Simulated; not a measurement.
# Ta2O5, PBE: a self-consistent calculation at fixed positions

Program: an electronic-structure code (development build), plane waves with its own PAW datasets. The cell is strained, with displaced atoms. It was generated, and needn't be a real material.

## Input

Lengths are in Å, energies in eV and positions fractional. Keys for the starting density, mixing and convergence are left out.

```yaml
crystal:
  lattice:
    - [2.63696972, 2.39715931, 0.01808711]
    - [2.62193731, -2.38044391, 0.01326392]
    - [1.80665035, 0.00014107, -5.66594198]
  atoms:
    - { symbol: Ta, position: [0.24423948, 0.19474458, 0.73610929] }
    - { symbol: Ta, position: [0.7875616, 0.78876235, 0.26907064] }
    - { symbol: O, position: [0.36963575, 0.03328629, 0.06164954] }
    - { symbol: O, position: [0.99038291, 0.62032148, 0.93418417] }
    - { symbol: O, position: [0.75639544, 0.40534105, 0.68936455] }
    - { symbol: O, position: [0.59915889, 0.23136751, 0.33795343] }
    - { symbol: O, position: [0.20552335, 0.79502916, 0.50338251] }
kpoints:
  mp_grid: { grid: [5, 5, 3], shift: [0.5, 0.0, 0.5] }
magnetization:
  spin_polarized: false
scf:
  occupations: { method: fermi_dirac, width: 0.0864 }
  lower_state_search: "off"
hamiltonian:
  pseudopotentials: { kind: paw }
  xc: pbe
basis:
  ecutwfc: 420
```

## Result

- Free energy: -22703.4500 eV per cell, -3243.3500 eV per atom (its zero depends on the PAW datasets)
- Energy extrapolated to zero smearing: -22703.4488 eV per cell
- Valence electrons: 56
- k-points at the start of the run: 38
- Spin: not polarised

Electrons near each atom are the smooth valence density's integral over a sphere (radii in Å: Ta 1.40, O 0.95). The spheres may overlap, only waves up to 11 Å⁻¹ are summed, and the values aren't ionic charges.

| Atom | Electrons |
|---|---|
| Ta 1 | 11.59 |
| Ta 2 | 11.71 |
| O 3 | 5.73 |
| O 4 | 5.70 |
| O 5 | 5.86 |
| O 6 | 5.95 |
| O 7 | 5.75 |

Long-wave Fourier components of the smooth valence density, as its integral over the cell times exp(-iG·r), in electrons:

| h k l | d, Å | Re | Im |
|---|---|---|---|
| 0 0 1 | 5.677 | -2.32 | 0.74 |
| 1 0 0 | 3.472 | 1.09 | -0.44 |
| 0 1 0 | 3.449 | 3.37 | -0.33 |
| 1 0 1 | 3.276 | 12.1 | 3.40 |
| 0 1 1 | 3.261 | 10.5 | -5.77 |
| 0 0 2 | 2.838 | -6.41 | 1.23 |
| 1 0 -1 | 2.724 | -6.70 | -6.45 |
| 0 1 -1 | 2.710 | -7.40 | 6.62 |
| 1 1 1 | 2.600 | -2.15 | -0.26 |
| 1 1 0 | 2.510 | -7.49 | 0.82 |
| 1 0 2 | 2.458 | -2.00 | -7.39 |
| 0 1 2 | 2.454 | -1.34 | 6.19 |
| 1 -1 0 | 2.389 | -3.14 | -15.2 |
| 1 1 2 | 2.241 | -3.48 | 0.41 |

This state isn't known to be the ground state.
